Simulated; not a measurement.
# Hg4P4O16Li4, r2SCAN: a self-consistent calculation at fixed positions

Program: an electronic-structure code (development build), plane waves with its own PAW datasets. The cell is disordered. It was generated, and needn't be a real material.

## Input

Lengths are in Å, energies in eV and positions fractional. Keys for the starting density, mixing and convergence are left out.

```yaml
crystal:
  lattice:
    - [6.3988, 1.332629, 0.005595]
    - [-1.025239, 7.433926, 0.822616]
    - [-0.253629, -0.222002, 6.972131]
  atoms:
    - { symbol: Hg, position: [0.928896, 0.455806, 0.121143] }
    - { symbol: Hg, position: [0.576665, 0.328958, 0.293592] }
    - { symbol: Hg, position: [0.175127, 0.504384, 0.798761] }
    - { symbol: Hg, position: [0.872716, 0.593917, 0.482881] }
    - { symbol: P, position: [0.218926, 0.393214, 0.449617] }
    - { symbol: P, position: [0.846595, 0.924617, 0.589265] }
    - { symbol: P, position: [0.598956, 0.608875, 0.915083] }
    - { symbol: P, position: [0.507473, 0.925733, 0.062752] }
    - { symbol: O, position: [0.649389, 0.315321, 0.964625] }
    - { symbol: O, position: [0.394384, 0.238292, 0.870003] }
    - { symbol: O, position: [0.761304, 0.099248, 0.104417] }
    - { symbol: O, position: [0.83161, 0.766359, 0.045915] }
    - { symbol: O, position: [0.293752, 0.89524, 0.299348] }
    - { symbol: O, position: [0.510332, 0.435751, 0.689252] }
    - { symbol: O, position: [0.725499, 0.022532, 0.852167] }
    - { symbol: O, position: [0.946499, 0.223712, 0.91028] }
    - { symbol: O, position: [0.802519, 0.423841, 0.767894] }
    - { symbol: O, position: [0.185599, 0.918377, 0.591049] }
    - { symbol: O, position: [0.215181, 0.687119, 0.471104] }
    - { symbol: O, position: [0.270955, 0.229794, 0.11368] }
    - { symbol: O, position: [0.567972, 0.780365, 0.642613] }
    - { symbol: O, position: [0.989808, 0.823256, 0.26747] }
    - { symbol: O, position: [0.039778, 0.13677, 0.675892] }
    - { symbol: O, position: [0.579736, 0.76746, 0.339938] }
    - { symbol: Li, position: [0.475019, 0.088158, 0.598049] }
    - { symbol: Li, position: [0.110523, 0.936788, 0.969444] }
    - { symbol: Li, position: [0.032657, 0.121252, 0.329699] }
    - { symbol: Li, position: [0.300082, 0.622081, 0.157829] }
kpoints:
  mp_grid: { grid: [3, 3, 3], shift: [0.0, 0.5, 0.0] }
magnetization:
  spin_polarized: false
scf:
  occupations: { method: fermi_dirac }
  lower_state_search: "off"
hamiltonian:
  pseudopotentials: { kind: paw }
  xc: r2scan
basis:
  ecutwfc: 500
```

## Result

- Free energy: -68205.8279 eV per cell, -2435.9224 eV per atom (its zero depends on the PAW datasets)
- Energy extrapolated to zero smearing: -68205.5551 eV per cell
- Valence electrons: 208
- k-points at the start of the run: 14
- Spin: not polarised

Electrons near each atom are the smooth valence density's integral over a sphere (radii in Å: Hg 1.40, P 1.39, O 0.95, Li 1.40). The spheres may overlap, only waves up to 11 Å⁻¹ are summed, and the values aren't ionic charges.

| Atom | Electrons |
|---|---|
| Hg 1 | 18.65 |
| Hg 2 | 18.56 |
| Hg 3 | 18.55 |
| Hg 4 | 18.58 |
| P 5 | 4.22 |
| P 6 | 4.04 |
| P 7 | 4.21 |
| P 8 | 3.99 |
| O 9 | 5.37 |
| O 10 | 5.30 |
| O 11 | 5.36 |
| O 12 | 5.41 |
| O 13 | 5.33 |
| O 14 | 5.39 |
| O 15 | 5.40 |
| O 16 | 5.32 |
| O 17 | 5.39 |
| O 18 | 5.33 |
| O 19 | 5.36 |
| O 20 | 5.37 |
| O 21 | 5.39 |
| O 22 | 5.34 |
| O 23 | 5.34 |
| O 24 | 5.37 |
| Li 25 | 2.55 |
| Li 26 | 2.50 |
| Li 27 | 2.70 |
| Li 28 | 2.72 |

Long-wave Fourier components of the smooth valence density, as its integral over the cell times exp(-iG·r), in electrons:

| h k l | d, Å | Re | Im |
|---|---|---|---|
| 0 1 0 | 7.504 | -38.5 | -8.84 |
| 0 0 1 | 6.949 | 4.54 | -4.90 |
| 1 0 0 | 6.514 | 16.0 | 16.6 |
| 0 1 1 | 5.331 | 2.70 | -30.8 |
| 1 1 0 | 5.103 | -10.4 | 5.85 |
| 0 1 -1 | 4.894 | -1.75 | -25.7 |
| 1 0 -1 | 4.868 | -10.3 | 3.41 |
| 1 -1 0 | 4.753 | -15.2 | -17.3 |
| 1 0 1 | 4.644 | 16.1 | 11.7 |
| 1 1 1 | 4.156 | -8.49 | 3.08 |
| 1 -1 -1 | 4.096 | 21.3 | 10.4 |
| 1 1 -1 | 4.072 | 1.87 | 8.63 |
| 1 -1 1 | 3.771 | -35.3 | 23.9 |
| 0 2 0 | 3.752 | 8.20 | 15.0 |

This state isn't known to be the ground state.
